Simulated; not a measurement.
# La4, r2SCAN: a self-consistent calculation at fixed positions

Program: an electronic-structure code (development build), plane waves with its own PAW datasets. The cell is a known structure type with other elements put in, then strained and with its atoms displaced. It was generated, and needn't be a real material.

## Input

Lengths are in Å, energies in eV and positions fractional. Keys for the starting density, mixing and convergence are left out.

```yaml
crystal:
  lattice:
    - [3.786166, -0.000248, -0.015992]
    - [-1.893298, 3.305662, 0.006517]
    - [-0.051538, -0.005502, 12.041832]
  atoms:
    - { symbol: La, position: [0.003742, 0.017993, 0.987849] }
    - { symbol: La, position: [0.969418, 0.994671, 0.498626] }
    - { symbol: La, position: [0.353906, 0.648754, 0.247475] }
    - { symbol: La, position: [0.595853, 0.238334, 0.757463] }
kpoints:
  mp_grid: { grid: [6, 5, 2], shift: [0.5, 0.0, 0.5] }
magnetization:
  spin_polarized: false
scf:
  occupations: { method: gaussian, width: 0.0144 }
  lower_state_search: "off"
hamiltonian:
  pseudopotentials: { kind: paw }
  xc: r2scan
basis:
  ecutwfc: 500
```

## Result

- Free energy: -25058.6088 eV per cell, -6264.6522 eV per atom (its zero depends on the PAW datasets)
- Energy extrapolated to zero smearing: -25058.6083 eV per cell
- Valence electrons: 44
- k-points at the start of the run: 30
- Spin: not polarised

Electrons near each atom are the smooth valence density's integral over a sphere (radii in Å: La 1.40). The spheres may overlap, only waves up to 11 Å⁻¹ are summed, and the values aren't ionic charges.

| Atom | Electrons |
|---|---|
| La 1 | 8.27 |
| La 2 | 8.23 |
| La 3 | 8.23 |
| La 4 | 8.27 |

Long-wave Fourier components of the smooth valence density, as its integral over the cell times exp(-iG·r), in electrons:

| h k l | d, Å | Re | Im |
|---|---|---|---|
| 0 0 1 | 12.041 | 0.62 | 0.69 |
| 0 0 2 | 6.021 | -0.06 | 1.96 |
| 0 0 3 | 4.014 | -1.27 | 1.25 |
| 0 1 0 | 3.305 | 6.73 | -1.26 |
| 1 -1 0 | 3.286 | 4.87 | 1.91 |
| 1 0 0 | 3.285 | 2.49 | -0.26 |
| 0 1 -1 | 3.188 | -7.86 | -3.94 |
| 0 1 1 | 3.187 | 7.78 | 2.37 |
| 1 0 -1 | 3.176 | 5.69 | -0.20 |
| 1 -1 -1 | 3.175 | -7.56 | 0.79 |
| 1 -1 1 | 3.164 | 7.27 | -1.56 |
| 1 0 1 | 3.163 | -5.92 | -1.47 |
| 0 0 4 | 3.010 | 15.4 | 0.83 |
| 0 1 -2 | 2.899 | 8.72 | -0.33 |

This state isn't known to be the ground state.
